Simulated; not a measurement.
# P4Li4S16Zn4, a composed functional: a self-consistent calculation at fixed positions

Program: an electronic-structure code (development build), plane waves with its own PAW datasets. The cell is a slab in vacuum. It was generated, and needn't be a real material.

## Input

Lengths are in Å, energies in eV and positions fractional. Keys for the starting density, mixing and convergence are left out.

```yaml
crystal:
  lattice:
    - [5.742706, 0.0, 0.0]
    - [2.863051, 5.318895, 0.0]
    - [0.0, 0.0, 34.84398315]
  atoms:
    - { symbol: P, position: [0.400438, 0.447069, 0.29012657] }
    - { symbol: P, position: [0.6905, 0.871684, 0.42941926] }
    - { symbol: P, position: [0.995411, 0.282507, 0.5694809] }
    - { symbol: P, position: [0.300355, 0.680526, 0.70868701] }
    - { symbol: Li, position: [0.73208, 0.802248, 0.32533679] }
    - { symbol: Li, position: [0.0185, 0.212269, 0.46429001] }
    - { symbol: Li, position: [0.323204, 0.621659, 0.60428822] }
    - { symbol: Li, position: [0.637777, 0.016542, 0.74654438] }
    - { symbol: S, position: [0.192818, 0.422304, 0.24394456] }
    - { symbol: S, position: [0.492242, 0.826641, 0.38458569] }
    - { symbol: S, position: [0.785647, 0.227268, 0.52526882] }
    - { symbol: S, position: [0.09643, 0.632756, 0.66193751] }
    - { symbol: S, position: [0.473842, 0.745537, 0.27680337] }
    - { symbol: S, position: [0.766078, 0.147373, 0.41696016] }
    - { symbol: S, position: [0.072895, 0.554632, 0.55655889] }
    - { symbol: S, position: [0.375184, 0.964211, 0.69345646] }
    - { symbol: S, position: [0.765982, 0.165214, 0.30354064] }
    - { symbol: S, position: [0.080663, 0.566669, 0.4428179] }
    - { symbol: S, position: [0.365031, 0.971463, 0.58440114] }
    - { symbol: S, position: [0.664625, 0.392175, 0.72231196] }
    - { symbol: S, position: [0.170483, 0.487804, 0.33756529] }
    - { symbol: S, position: [0.47355, 0.885873, 0.47767922] }
    - { symbol: S, position: [0.762509, 0.300435, 0.61680304] }
    - { symbol: S, position: [0.086126, 0.707286, 0.75605544] }
    - { symbol: Zn, position: [0.075839, 0.09142, 0.25561843] }
    - { symbol: Zn, position: [0.374954, 0.508291, 0.39540747] }
    - { symbol: Zn, position: [0.675546, 0.915202, 0.53627234] }
    - { symbol: Zn, position: [0.989953, 0.311152, 0.67370654] }
kpoints:
  mp_grid: { grid: [4, 4, 1], shift: [0.0, 0.0, 0.0] }
magnetization:
  spin_polarized: false
scf:
  occupations: { method: cold, width: 0.193 }
  lower_state_search: "off"
hamiltonian:
  pseudopotentials: { kind: paw }
  xc: { exchange: { slater: 0.68, rpbe: 0.32 }, correlation: lda }
efield:
  axis: 3
  dipole_correction: true
  amplitude: -0.084
basis:
  ecutwfc: 420
```

## Result

- Free energy: -31107.2336 eV per cell, -1110.9726 eV per atom (its zero depends on the PAW datasets)
- Energy extrapolated to zero smearing: -31107.2429 eV per cell
- Valence electrons: 176
- k-points at the start of the run: 10
- Spin: not polarised

Electrons near each atom are the smooth valence density's integral over a sphere (radii in Å: P 1.39, Li 1.40, S 1.32, Zn 1.40). The spheres may overlap, only waves up to 11 Å⁻¹ are summed, and the values aren't ionic charges.

| Atom | Electrons |
|---|---|
| P 1 | 5.52 |
| P 2 | 5.57 |
| P 3 | 5.53 |
| P 4 | 5.58 |
| Li 5 | 2.92 |
| Li 6 | 2.85 |
| Li 7 | 3.02 |
| Li 8 | 2.63 |
| S 9 | 5.40 |
| S 10 | 5.50 |
| S 11 | 5.47 |
| S 12 | 5.44 |
| S 13 | 5.43 |
| S 14 | 5.58 |
| S 15 | 5.58 |
| S 16 | 5.51 |
| S 17 | 5.48 |
| S 18 | 5.39 |
| S 19 | 5.41 |
| S 20 | 5.46 |
| S 21 | 5.47 |
| S 22 | 5.44 |
| S 23 | 5.43 |
| S 24 | 5.43 |
| Zn 25 | 11.16 |
| Zn 26 | 11.45 |
| Zn 27 | 11.40 |
| Zn 28 | 11.40 |

Long-wave Fourier components of the smooth valence density, as its integral over the cell times exp(-iG·r), in electrons:

| h k l | d, Å | Re | Im |
|---|---|---|---|
| 0 0 1 | 34.844 | -99.3 | -4.31 |
| 0 0 2 | 17.422 | -18.3 | -2.45 |
| 0 0 3 | 11.615 | 30.7 | 5.63 |
| 0 0 4 | 8.711 | 17.6 | 4.28 |
| 0 0 5 | 6.969 | -14.0 | -6.28 |
| 0 0 6 | 5.807 | -25.5 | -13.9 |
| 0 1 0 | 5.319 | -4.20 | -3.99 |
| 0 1 1 | 5.258 | -1.10 | -2.64 |
| 0 1 -1 | 5.258 | 1.58 | 1.50 |
| 0 1 2 | 5.087 | -1.11 | 2.80 |
| 0 1 -2 | 5.087 | 20.1 | 12.5 |
| 1 0 0 | 5.057 | 5.12 | -6.25 |
| 1 1 0 | 5.050 | 2.46 | -0.88 |
| 1 0 1 | 5.004 | -4.88 | 3.61 |

This state isn't known to be the ground state.
